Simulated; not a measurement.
# YPd2Si2, PBE: a self-consistent calculation at fixed positions

Program: an electronic-structure code (development build), plane waves with its own PAW datasets. The cell is strained, with displaced atoms. It was generated, and needn't be a real material.

## Input

Lengths are in Å, energies in eV and positions fractional. Keys for the starting density, mixing and convergence are left out.

```yaml
crystal:
  lattice:
    - [0.001789, 4.09398, -0.0075]
    - [4.095649, 0.001789, -0.00322]
    - [2.05256, 2.056832, -4.881017]
  atoms:
    - { symbol: "Y", position: [0.060855, 0.978092, 0.993347] }
    - { symbol: Pd, position: [0.728179, 0.229803, 0.536188] }
    - { symbol: Pd, position: [0.212299, 0.727176, 0.509354] }
    - { symbol: Si, position: [0.340589, 0.357118, 0.287145] }
    - { symbol: Si, position: [0.629189, 0.62645, 0.748511] }
kpoints:
  mp_grid: { grid: [5, 5, 4], shift: [0.0, 0.5, 0.0] }
magnetization:
  spin_polarized: false
scf:
  occupations: { method: fermi_dirac }
  lower_state_search: "off"
hamiltonian:
  pseudopotentials: { kind: paw }
  xc: pbe
basis:
  ecutwfc: 420
```

## Result

- Free energy: -19069.5926 eV per cell, -3813.9185 eV per atom (its zero depends on the PAW datasets)
- Energy extrapolated to zero smearing: -19069.5514 eV per cell
- Valence electrons: 55
- k-points at the start of the run: 51
- Spin: not polarised

Electrons near each atom are the smooth valence density's integral over a sphere (radii in Å: Y 1.40, Pd 1.40, Si 1.40). The spheres may overlap, only waves up to 11 Å⁻¹ are summed, and the values aren't ionic charges.

| Atom | Electrons |
|---|---|
| Y 1 | 8.91 |
| Pd 2 | 17.85 |
| Pd 3 | 17.86 |
| Si 4 | 3.91 |
| Si 5 | 4.05 |

Long-wave Fourier components of the smooth valence density, as its integral over the cell times exp(-iG·r), in electrons:

| h k l | d, Å | Re | Im |
|---|---|---|---|
| 0 0 1 | 4.876 | -22.4 | 4.71 |
| 1 0 1 | 3.780 | 0.01 | -2.37 |
| 0 1 1 | 3.778 | 6.62 | 1.32 |
| 0 1 0 | 3.774 | 3.92 | 0.77 |
| 1 0 0 | 3.770 | 5.22 | -2.47 |
| 1 1 1 | 2.897 | -15.2 | -4.97 |
| 1 -1 0 | 2.894 | -16.4 | -3.57 |
| 1 0 2 | 2.550 | 9.33 | -1.81 |
| 0 1 2 | 2.548 | 1.58 | 1.29 |
| 0 1 -1 | 2.544 | 3.69 | 0.13 |
| 1 0 -1 | 2.541 | 5.48 | -1.32 |
| 1 1 2 | 2.494 | 23.0 | 0.08 |
| 1 -1 1 | 2.490 | 22.9 | -3.61 |
| 1 -1 -1 | 2.487 | 22.4 | 1.60 |

This state isn't known to be the ground state.
